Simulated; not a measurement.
# Mn2P2Rb2, a composed functional: a self-consistent calculation at fixed positions

Program: an electronic-structure code (development build), plane waves with its own PAW datasets. The cell is strained, with displaced atoms. It was generated, and needn't be a real material.

## Input

Lengths are in Å, energies in eV and positions fractional. Keys for the starting density, mixing and convergence are left out.

```yaml
crystal:
  lattice:
    - [4.344825, 0.006035, 0.00394]
    - [0.006035, 4.343788, -0.002862]
    - [0.007346, -0.005337, 8.061743]
  atoms:
    - { symbol: Mn, position: [0.01387, 0.001694, 0.997371], spin: 4.5 }
    - { symbol: Mn, position: [0.486309, 0.506835, 0.00359], spin: 4.5 }
    - { symbol: P, position: [0.983325, 0.508757, 0.170483] }
    - { symbol: P, position: [0.494154, 0.998318, 0.825425] }
    - { symbol: Rb, position: [0.994966, 0.505929, 0.639994] }
    - { symbol: Rb, position: [0.497861, 0.989471, 0.360038] }
kpoints:
  mp_grid: { grid: [4, 4, 3], shift: [0, 0, 0] }
magnetization:
  spin_polarized: true
scf:
  occupations: { method: fermi_dirac }
hamiltonian:
  pseudopotentials: { kind: paw }
  xc: { exchange: pbe, correlation: pbe, exx: { coeff: 0.191 } }
basis:
  ecutwfc: 420
```

## Result

- Free energy: -15850.4557 eV per cell, -2641.7426 eV per atom (its zero depends on the PAW datasets)
- Energy extrapolated to zero smearing: -15850.4557 eV per cell
- Valence electrons: 58
- k-points at the start of the run: 26
- Spin: collinear
- Total spin moment of the cell: about 0.0 μB

Electrons near each atom are the smooth valence density's integral over a sphere (radii in Å: Mn 1.40, P 1.39, Rb 1.40). The spheres may overlap, only waves up to 11 Å⁻¹ are summed, and the values aren't ionic charges. The spin moments are the program's own, from other spheres that don't overlap.

| Atom | Electrons | Spin moment, μB |
|---|---|---|
| Mn 1 | 14.05 | 4.16 |
| Mn 2 | 14.05 | -4.18 |
| P 3 | 4.57 | 0.00 |
| P 4 | 4.55 | 0.00 |
| Rb 5 | 7.49 | 0.00 |
| Rb 6 | 7.49 | 0.00 |

Long-wave Fourier components of the smooth valence density, as the integral over the cell of the density times exp(-iG·r), in electrons:

| h k l | d, Å | Re | Im |
|---|---|---|---|
| 0 0 1 | 8.062 | 22.4 | -0.02 |
| 1 0 0 | 4.345 | -0.02 | -1.81 |
| 0 1 0 | 4.344 | 0.01 | 1.23 |
| 0 0 2 | 4.031 | 18.1 | -0.23 |
| 1 0 1 | 3.828 | 0.23 | 1.69 |
| 0 1 -1 | 3.826 | -0.29 | 2.88 |
| 0 1 1 | 3.822 | 0.20 | -2.65 |
| 1 0 -1 | 3.822 | -0.11 | -5.69 |
| 1 1 0 | 3.076 | 8.33 | -1.09 |
| 1 -1 0 | 3.068 | 8.31 | 0.10 |
| 1 0 2 | 2.958 | 0.46 | -11.9 |
| 0 1 -2 | 2.957 | -0.03 | -11.5 |
| 0 1 2 | 2.953 | -0.09 | 11.8 |
| 1 0 -2 | 2.952 | -0.31 | 8.19 |

This state isn't known to be the ground state.
